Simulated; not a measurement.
# Se4Ga4, r2SCAN: a self-consistent calculation at fixed positions

Program: an electronic-structure code (development build), plane waves with its own PAW datasets. The cell is strained, with displaced atoms. It was generated, and needn't be a real material.

## Input

Lengths are in Å, energies in eV and positions fractional. Keys for the starting density, mixing and convergence are left out.

```yaml
crystal:
  lattice:
    - [1.83119, 3.302017, 0.095075]
    - [-1.954924, 3.373455, 0.050502]
    - [0.189569, 0.35746, 16.167704]
  atoms:
    - { symbol: Se, position: [0.65283, 0.667794, 0.152052] }
    - { symbol: Se, position: [0.668914, 0.658205, 0.849603] }
    - { symbol: Ga, position: [0.31819, 0.321324, 0.415236] }
    - { symbol: Ga, position: [0.330223, 0.321594, 0.574686] }
    - { symbol: Ga, position: [0.994243, 0.024407, 0.07541] }
    - { symbol: Ga, position: [0.985871, 0.018145, 0.926762] }
    - { symbol: Se, position: [0.983233, 0.010674, 0.348166] }
    - { symbol: Se, position: [0.970184, 0.008909, 0.651294] }
kpoints:
  mp_grid: { grid: [6, 5, 2], shift: [0.0, 0.5, 0.0] }
magnetization:
  spin_polarized: false
scf:
  occupations: { method: gaussian, width: 0.0184 }
  lower_state_search: "off"
hamiltonian:
  pseudopotentials: { kind: paw }
  xc: r2scan
basis:
  ecutwfc: 500
```

## Result

- Free energy: -37078.7235 eV per cell, -4634.8404 eV per atom (its zero depends on the PAW datasets)
- Energy extrapolated to zero smearing: -37078.7235 eV per cell
- Valence electrons: 116
- k-points at the start of the run: 32
- Spin: not polarised

Electrons near each atom are the smooth valence density's integral over a sphere (radii in Å: Se 1.40, Ga 1.40). The spheres may overlap, only waves up to 11 Å⁻¹ are summed, and the values aren't ionic charges.

| Atom | Electrons |
|---|---|
| Se 1 | 15.06 |
| Se 2 | 15.04 |
| Ga 3 | 12.08 |
| Ga 4 | 11.98 |
| Ga 5 | 12.03 |
| Ga 6 | 12.04 |
| Se 7 | 15.12 |
| Se 8 | 15.05 |

Long-wave Fourier components of the smooth valence density, as the integral over the cell of the density times exp(-iG·r), in electrons:

| h k l | d, Å | Re | Im |
|---|---|---|---|
| 0 0 1 | 16.152 | 0.47 | -0.98 |
| 0 0 2 | 8.076 | 7.91 | 0.67 |
| 0 0 3 | 5.384 | 2.30 | 0.35 |
| 0 0 4 | 4.038 | -54.5 | -0.62 |
| 0 1 0 | 3.346 | 21.9 | -1.32 |
| 1 1 0 | 3.333 | 20.2 | -5.03 |
| 1 1 1 | 3.294 | 6.40 | -27.6 |
| 0 1 1 | 3.276 | 3.28 | 24.8 |
| 0 1 -1 | 3.276 | 4.10 | 25.5 |
| 1 0 0 | 3.238 | 20.9 | 7.04 |
| 1 1 -1 | 3.236 | 8.95 | -27.5 |
| 0 0 5 | 3.231 | 1.64 | 2.74 |
| 1 0 1 | 3.201 | 2.03 | 25.6 |
| 1 0 -1 | 3.149 | 6.04 | 24.4 |

This state isn't known to be the ground state.
